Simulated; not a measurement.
# AlSi2, a composed functional: a self-consistent calculation at fixed positions

Program: an electronic-structure code (development build), plane waves with its own PAW datasets. The cell is a known structure type with other elements put in, at an estimated volume. It was generated, and needn't be a real material.

## Input

Lengths are in Å, energies in eV and positions fractional. Keys for the starting density, mixing and convergence are left out.

```yaml
crystal:
  lattice:
    - [1.792825, 3.105264, 0.0]
    - [-1.792825, 3.105264, 0.0]
    - [0.0, 0.0, 4.088558]
  atoms:
    - { symbol: Al, position: [0.0, 0.0, 0.0] }
    - { symbol: Si, position: [0.3333, 0.3334, 0.5] }
    - { symbol: Si, position: [0.6666, 0.6667, 0.5] }
kpoints:
  mp_grid: { grid: [6, 6, 5], shift: [0.0, 0.0, 0.0] }
magnetization:
  spin_polarized: false
scf:
  occupations: { method: fermi_dirac }
  lower_state_search: "off"
hamiltonian:
  pseudopotentials: { kind: paw }
  xc: { exchange: b88, correlation: lyp }
basis:
  ecutwfc: 420
```

## Result

- Free energy: -1816.1735 eV per cell, -605.3912 eV per atom (its zero depends on the PAW datasets)
- Energy extrapolated to zero smearing: -1816.1499 eV per cell
- Valence electrons: 11
- k-points at the start of the run: 39
- Spin: not polarised

Electrons near each atom are the smooth valence density's integral over a sphere (radii in Å: Al 1.40, Si 1.40). The spheres may overlap, only waves up to 11 Å⁻¹ are summed, and the values aren't ionic charges.

| Atom | Electrons |
|---|---|
| Al 1 | 2.00 |
| Si 2 | 4.28 |
| Si 3 | 4.28 |

Long-wave Fourier components of the smooth valence density, as its integral over the cell times exp(-iG·r), in electrons:

| h k l | d, Å | Re | Im |
|---|---|---|---|
| 0 0 1 | 4.089 | -2.93 | 0.00 |
| 1 1 0 | 3.105 | -0.69 | 0.00 |
| 0 1 0 | 3.105 | -0.69 | 0.00 |
| 1 0 0 | 3.105 | -0.69 | 0.00 |
| 1 1 1 | 2.473 | 0.73 | 0.00 |
| 1 1 -1 | 2.473 | 0.73 | 0.00 |
| 0 1 1 | 2.473 | 0.73 | 0.00 |
| 0 1 -1 | 2.473 | 0.73 | 0.00 |
| 1 0 1 | 2.473 | 0.73 | 0.00 |
| 1 0 -1 | 2.473 | 0.73 | 0.00 |
| 0 0 2 | 2.044 | 0.19 | 0.00 |
| 1 2 0 | 1.793 | -0.48 | 0.00 |
| 2 1 0 | 1.793 | -0.48 | 0.00 |
| 1 -1 0 | 1.793 | -0.48 | 0.00 |

This state isn't known to be the ground state.
